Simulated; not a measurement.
# Nb2FeMoO6, a composed functional: a self-consistent calculation at fixed positions

Program: an electronic-structure code (development build), plane waves with its own PAW datasets. The cell is a slab in vacuum. It was generated, and needn't be a real material.

## Input

Lengths are in Å, energies in eV and positions fractional. Keys for the starting density, mixing and convergence are left out.

```yaml
crystal:
  lattice:
    - [5.039949, 0.0, 0.0]
    - [0.061452, 7.207224, 0.0]
    - [0.0, 0.0, 10.525845]
  atoms:
    - { symbol: Nb, position: [0.114355, 0.63676, 0.187734], spin: 1.0 }
    - { symbol: Nb, position: [0.136047, 0.129323, 0.18615], spin: 1.0 }
    - { symbol: Fe, position: [0.624166, 0.885675, 0.183766], spin: -4.0 }
    - { symbol: Mo, position: [0.608708, 0.376634, 0.189854], spin: 2.0 }
    - { symbol: O, position: [0.859177, 0.376801, 0.06679] }
    - { symbol: O, position: [0.622939, 0.626304, 0.185374] }
    - { symbol: O, position: [0.895651, 0.884912, 0.05847] }
    - { symbol: O, position: [0.612119, 0.138742, 0.186304] }
    - { symbol: O, position: [0.35985, 0.886404, 0.057209] }
    - { symbol: O, position: [0.375374, 0.380655, 0.067525] }
kpoints:
  mp_grid: { grid: [4, 3, 1], shift: [0.0, 0.5, 0.0] }
magnetization:
  spin_polarized: true
scf:
  occupations: { method: fermi_dirac }
hamiltonian:
  pseudopotentials: { kind: paw }
  xc:
    exchange: { pbe: { weight: 1.0, kappa: 0.991, mu: 0.2506 } }
    correlation: pbesol
basis:
  ecutwfc: 420
```

## Result

- Free energy: -22071.9160 eV per cell, -2207.1916 eV per atom (its zero depends on the PAW datasets)
- Energy extrapolated to zero smearing: -22071.7451 eV per cell
- Valence electrons: 92
- k-points at the start of the run: 7
- Spin: collinear
- Total spin moment of the cell: about 1.9 μB

Electrons near each atom are the smooth valence density's integral over a sphere (radii in Å: Nb 1.40, Fe 1.40, Mo 1.40, O 0.95). The spheres may overlap, only waves up to 11 Å⁻¹ are summed, and the values aren't ionic charges. The spin moments are the program's own, from other spheres that don't overlap.

| Atom | Electrons | Spin moment, μB |
|---|---|---|
| Nb 1 | 10.84 | 1.30 |
| Nb 2 | 10.88 | 1.18 |
| Fe 3 | 16.58 | -2.12 |
| Mo 4 | 14.67 | 0.15 |
| O 5 | 5.63 | 0.04 |
| O 6 | 5.81 | -0.01 |
| O 7 | 5.44 | -0.21 |
| O 8 | 5.92 | -0.01 |
| O 9 | 5.45 | -0.22 |
| O 10 | 5.69 | 0.04 |

Long-wave Fourier components of the smooth valence density, as its integral over the cell times exp(-iG·r), in electrons:

| h k l | d, Å | Re | Im |
|---|---|---|---|
| 0 0 1 | 10.526 | 46.9 | -68.2 |
| 0 1 0 | 7.207 | 2.90 | 0.97 |
| 0 1 1 | 5.947 | 2.56 | -1.26 |
| 0 1 -1 | 5.947 | 1.23 | 2.58 |
| 0 0 2 | 5.263 | -23.6 | -55.4 |
| 1 0 0 | 5.040 | -11.8 | 9.30 |
| 1 0 1 | 4.546 | 4.34 | 14.5 |
| 1 0 -1 | 4.546 | -13.2 | -7.44 |
| 0 1 2 | 4.250 | 0.14 | -2.55 |
| 0 1 -2 | 4.250 | -1.32 | 1.56 |
| 1 1 0 | 4.147 | -2.39 | 1.65 |
| 1 -1 0 | 4.114 | 0.43 | -0.57 |
| 1 1 1 | 3.858 | 1.29 | 3.49 |
| 1 1 -1 | 3.858 | -1.98 | -2.64 |

This state isn't known to be the ground state.
